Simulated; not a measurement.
# Ca4Bi2SnAu3La, r2SCAN: a self-consistent calculation at fixed positions

Program: an electronic-structure code (development build), plane waves with its own PAW datasets. The cell is a stack of two films. It was generated, and needn't be a real material.

## Input

Lengths are in Å, energies in eV and positions fractional. Keys for the starting density, mixing and convergence are left out.

```yaml
crystal:
  lattice:
    - [4.771106, 0.108103, 0.004752]
    - [0.108103, 4.661299, 0.07134]
    - [0.013601, 0.20419, 13.61444]
  atoms:
    - { symbol: Ca, position: [0.980097, 0.107353, 0.30011] }
    - { symbol: Ca, position: [0.564093, 0.715255, 0.297135] }
    - { symbol: Ca, position: [0.03774, 0.71337, 0.519099] }
    - { symbol: Ca, position: [0.073597, 0.600088, 0.107996] }
    - { symbol: Bi, position: [0.575321, 0.187473, 0.140017] }
    - { symbol: Bi, position: [0.549144, 0.186712, 0.495335] }
    - { symbol: Sn, position: [0.66006, 0.854009, 0.907622] }
    - { symbol: Au, position: [0.630568, 0.333991, 0.876401] }
    - { symbol: Au, position: [0.672361, 0.830755, 0.71555] }
    - { symbol: Au, position: [0.174505, 0.791959, 0.919902] }
    - { symbol: La, position: [0.099445, 0.349144, 0.735381] }
kpoints:
  mp_grid: { grid: [4, 4, 2], shift: [0.5, 0.0, 0.5] }
magnetization:
  spin_polarized: false
scf:
  occupations: { method: gaussian, width: 0.0299 }
  lower_state_search: "off"
hamiltonian:
  pseudopotentials: { kind: paw }
  xc: r2scan
basis:
  ecutwfc: 500
```

## Result

- Free energy: -83905.0573 eV per cell, -7627.7325 eV per atom (its zero depends on the PAW datasets)
- Energy extrapolated to zero smearing: -83905.0567 eV per cell
- Valence electrons: 152
- k-points at the start of the run: 16
- Spin: not polarised

Electrons near each atom are the smooth valence density's integral over a sphere (radii in Å: Ca 1.40, Bi 1.40, Sn 1.40, Au 1.40, La 1.40). The spheres may overlap, only waves up to 11 Å⁻¹ are summed, and the values aren't ionic charges.

| Atom | Electrons |
|---|---|
| Ca 1 | 8.55 |
| Ca 2 | 8.53 |
| Ca 3 | 8.40 |
| Ca 4 | 8.49 |
| Bi 5 | 13.10 |
| Bi 6 | 12.95 |
| Sn 7 | 13.10 |
| Au 8 | 18.26 |
| Au 9 | 17.92 |
| Au 10 | 18.19 |
| La 11 | 8.15 |

Long-wave Fourier components of the smooth valence density, as its integral over the cell times exp(-iG·r), in electrons:

| h k l | d, Å | Re | Im |
|---|---|---|---|
| 0 0 1 | 13.610 | 22.8 | 22.9 |
| 0 0 2 | 6.805 | -3.10 | 21.6 |
| 1 0 0 | 4.767 | -17.5 | 24.1 |
| 0 1 0 | 4.656 | 11.6 | 11.6 |
| 0 0 3 | 4.537 | -19.7 | 16.9 |
| 1 0 1 | 4.501 | -12.8 | -5.57 |
| 1 0 -1 | 4.498 | 6.78 | 3.41 |
| 0 1 1 | 4.447 | -17.6 | 7.20 |
| 0 1 -1 | 4.365 | 10.4 | 7.45 |
| 1 0 2 | 3.906 | -1.58 | -19.9 |
| 1 0 -2 | 3.903 | 5.54 | -8.59 |
| 0 1 2 | 3.898 | -7.71 | 4.52 |
| 0 1 -2 | 3.790 | 5.12 | -2.44 |
| 1 1 0 | 3.410 | 0.09 | 25.7 |

This state isn't known to be the ground state.
